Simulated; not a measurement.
# Ag4Ta2Se8K2, PBE: a self-consistent calculation at fixed positions

Program: an electronic-structure code (development build), plane waves with its own PAW datasets. The cell is a slab in vacuum. It was generated, and needn't be a real material.

## Input

Lengths are in Å, energies in eV and positions fractional. Keys for the starting density, mixing and convergence are left out.

```yaml
crystal:
  lattice:
    - [18.041726, 0.0, 0.0]
    - [0.884494, 5.581785, 0.0]
    - [0.0, 0.0, 15.185641]
  atoms:
    - { symbol: Ag, position: [0.101636, 0.892327, 0.084644] }
    - { symbol: Ag, position: [0.454578, 0.212398, 0.250983] }
    - { symbol: Ta, position: [0.106325, 0.385629, 0.080034] }
    - { symbol: Ta, position: [0.447163, 0.716291, 0.2427] }
    - { symbol: Se, position: [0.165626, 0.57244, 0.184006] }
    - { symbol: Se, position: [0.383287, 0.981535, 0.130102] }
    - { symbol: K, position: [0.581286, 0.890032, 0.043967] }
    - { symbol: K, position: [0.326022, 0.512587, 0.037224] }
    - { symbol: Se, position: [0.687385, 0.809619, 0.219594] }
    - { symbol: Se, position: [0.858108, 0.718528, 0.09664] }
    - { symbol: Ag, position: [0.776644, 0.4904, 0.158252] }
    - { symbol: Ag, position: [0.960715, 0.372962, 0.03221] }
    - { symbol: Se, position: [0.206069, 0.067319, 0.003246] }
    - { symbol: Se, position: [0.708075, 0.338346, 0.041824] }
    - { symbol: Se, position: [0.016986, 0.161411, 0.143384] }
    - { symbol: Se, position: [0.527191, 0.389243, 0.175351] }
kpoints:
  mp_grid: { grid: [1, 3, 1], shift: [0.5, 0.5, 0.0] }
magnetization:
  spin_polarized: false
scf:
  occupations: { method: fermi_dirac }
  lower_state_search: "off"
hamiltonian:
  pseudopotentials: { kind: paw }
  xc: pbe
basis:
  ecutwfc: 420
```

## Result

- Free energy: -97048.6609 eV per cell, -6065.5413 eV per atom (its zero depends on the PAW datasets)
- Energy extrapolated to zero smearing: -97048.4400 eV per cell
- Valence electrons: 248
- k-points at the start of the run: 2
- Spin: not polarised

Electrons near each atom are the smooth valence density's integral over a sphere (radii in Å: Ag 1.40, Ta 1.40, Se 1.40, K 1.40). The spheres may overlap, only waves up to 11 Å⁻¹ are summed, and the values aren't ionic charges.

| Atom | Electrons |
|---|---|
| Ag 1 | 18.48 |
| Ag 2 | 18.42 |
| Ta 3 | 11.34 |
| Ta 4 | 11.06 |
| Se 5 | 15.23 |
| Se 6 | 15.06 |
| K 7 | 7.81 |
| K 8 | 7.80 |
| Se 9 | 14.79 |
| Se 10 | 14.93 |
| Ag 11 | 18.22 |
| Ag 12 | 18.20 |
| Se 13 | 14.99 |
| Se 14 | 14.84 |
| Se 15 | 15.63 |
| Se 16 | 15.48 |

Long-wave Fourier components of the smooth valence density, as its integral over the cell times exp(-iG·r), in electrons:

| h k l | d, Å | Re | Im |
|---|---|---|---|
| 1 0 0 | 17.819 | 5.30 | -4.96 |
| 0 0 1 | 15.186 | 154 | -152 |
| 1 0 1 | 11.558 | 37.1 | 12.6 |
| 1 0 -1 | 11.558 | 31.3 | -23.4 |
| 2 0 0 | 8.910 | 13.6 | -15.8 |
| 2 0 1 | 7.685 | -7.22 | -37.1 |
| 2 0 -1 | 7.685 | -0.39 | 2.23 |
| 0 0 2 | 7.593 | 4.35 | -137 |
| 1 0 2 | 6.985 | 58.9 | -33.1 |
| 1 0 -2 | 6.985 | 49.7 | 16.1 |
| 3 0 0 | 5.940 | -20.3 | -50.8 |
| 2 0 2 | 5.779 | -31.3 | -18.2 |
| 2 0 -2 | 5.779 | -9.57 | -6.05 |
| 0 1 0 | 5.582 | -16.9 | -14.2 |

This state isn't known to be the ground state.
